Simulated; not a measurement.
# NaSn2As2, PBEsol: a self-consistent calculation at fixed positions

Program: an electronic-structure code (development build), plane waves with its own PAW datasets. The cell is strained, with displaced atoms. It was generated, and needn't be a real material.

## Input

Lengths are in Å, energies in eV and positions fractional. Keys for the starting density, mixing and convergence are left out.

```yaml
crystal:
  lattice:
    - [3.902498, 0.067313, 0.013461]
    - [-1.892954, 3.44982, -0.023248]
    - [-1.900926, 1.083727, 9.200623]
  atoms:
    - { symbol: Na, position: [0.93822, 0.943757, 0.99534] }
    - { symbol: Sn, position: [0.235899, 0.796447, 0.643828] }
    - { symbol: Sn, position: [0.772075, 0.262385, 0.370624] }
    - { symbol: As, position: [0.46734, 0.660279, 0.228313] }
    - { symbol: As, position: [0.682529, 0.401081, 0.80661] }
kpoints:
  mp_grid: { grid: [5, 5, 2], shift: [0.0, 0.5, 0.5] }
magnetization:
  spin_polarized: false
scf:
  occupations: { method: cold, width: 0.0208 }
  lower_state_search: "off"
hamiltonian:
  pseudopotentials: { kind: paw }
  xc: pbesol
basis:
  ecutwfc: 420
```

## Result

- Free energy: -23002.0807 eV per cell, -4600.4161 eV per atom (its zero depends on the PAW datasets)
- Energy extrapolated to zero smearing: -23002.0806 eV per cell
- Valence electrons: 67
- k-points at the start of the run: 25
- Spin: not polarised

Electrons near each atom are the smooth valence density's integral over a sphere (radii in Å: Na 1.40, Sn 1.40, As 1.40). The spheres may overlap, only waves up to 11 Å⁻¹ are summed, and the values aren't ionic charges.

| Atom | Electrons |
|---|---|
| Na 1 | 8.35 |
| Sn 2 | 12.19 |
| Sn 3 | 12.30 |
| As 4 | 14.15 |
| As 5 | 14.07 |

Long-wave Fourier components of the smooth valence density, as the integral over the cell of the density times exp(-iG·r), in electrons:

| h k l | d, Å | Re | Im |
|---|---|---|---|
| 0 0 1 | 9.212 | -1.54 | 0.27 |
| 0 0 2 | 4.606 | -16.9 | 5.52 |
| 0 1 0 | 3.459 | -6.35 | 4.98 |
| 1 0 0 | 3.428 | -6.69 | 10.4 |
| 0 1 1 | 3.369 | 3.30 | 2.51 |
| 1 0 -1 | 3.349 | 0.24 | -0.99 |
| 1 -1 -1 | 3.326 | -5.01 | 5.15 |
| 1 -1 0 | 3.268 | -8.31 | -2.87 |
| 0 1 -1 | 3.122 | -0.27 | 2.06 |
| 1 0 1 | 3.091 | 3.68 | 10.9 |
| 0 0 3 | 3.071 | 7.42 | 3.15 |
| 1 -1 -2 | 3.005 | 1.35 | 1.91 |
| 0 1 2 | 2.933 | 38.1 | -9.10 |
| 1 0 -2 | 2.927 | 40.4 | -1.73 |

This state isn't known to be the ground state.
